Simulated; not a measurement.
# CrDy2, PBEsol: a self-consistent calculation at fixed positions

Program: an electronic-structure code (development build), plane waves with its own PAW datasets. The system is an isolated atom, molecule or cluster in a periodic box.

## Input

Lengths are in Å, energies in eV and positions fractional. Keys for the starting density, mixing and convergence are left out.

```yaml
crystal:
  lattice:
    - [14.344689, 0.0, 0.0]
    - [0.0, 13.305578, 0.0]
    - [0.0, 0.0, 13.162978]
  atoms:
    - { symbol: Cr, position: [0.474985215, 0.575780627, 0.522780043] }
    - { symbol: Dy, position: [0.60651055, 0.500406829, 0.428815124] }
    - { symbol: Dy, position: [0.39348945, 0.424219373, 0.571184876] }
kpoints:
  mp_grid: { grid: [1, 1, 1], shift: [0.0, 0.0, 0.0] }
magnetization:
  spin_polarized: false
scf:
  occupations: { method: fermi_dirac }
  lower_state_search: "off"
hamiltonian:
  pseudopotentials: { kind: paw }
  xc: pbesol
basis:
  ecutwfc: 420
```

## Result

- Free energy: -24325.9072 eV per cell, -8108.6357 eV per atom (its zero depends on the PAW datasets)
- Energy extrapolated to zero smearing: -24325.0511 eV per cell
- Valence electrons: 54
- k-points at the start of the run: 1
- Spin: not polarised

Electrons near each atom are the smooth valence density's integral over a sphere (radii in Å: Cr 1.40, Dy 1.40). The spheres may overlap, only waves up to 11 Å⁻¹ are summed, and the values aren't ionic charges.

| Atom | Electrons |
|---|---|
| Cr 1 | 13.27 |
| Dy 2 | 17.98 |
| Dy 3 | 18.01 |

Long-wave Fourier components of the smooth valence density, as its integral over the cell times exp(-iG·r), in electrons:

| h k l | d, Å | Re | Im |
|---|---|---|---|
| 1 0 0 | 14.345 | -44.1 | -2.17 |
| 0 1 0 | 13.306 | -48.8 | -2.45 |
| 0 0 1 | 13.163 | -48.4 | 1.97 |
| 1 1 0 | 9.755 | 35.4 | 1.20 |
| 1 -1 0 | 9.755 | 44.2 | 0.00 |
| 1 0 1 | 9.698 | 50.1 | 0.19 |
| 1 0 -1 | 9.698 | 29.4 | 4.00 |
| 0 1 1 | 9.358 | 46.6 | 0.77 |
| 0 1 -1 | 9.358 | 40.9 | 2.40 |
| 1 1 1 | 7.838 | -43.6 | -1.81 |
| 1 1 -1 | 7.838 | -20.7 | 0.42 |
| 1 -1 1 | 7.838 | -47.2 | 2.38 |
| 1 -1 -1 | 7.838 | -32.3 | -3.80 |
| 2 0 0 | 7.172 | 20.7 | 4.01 |

This state isn't known to be the ground state.
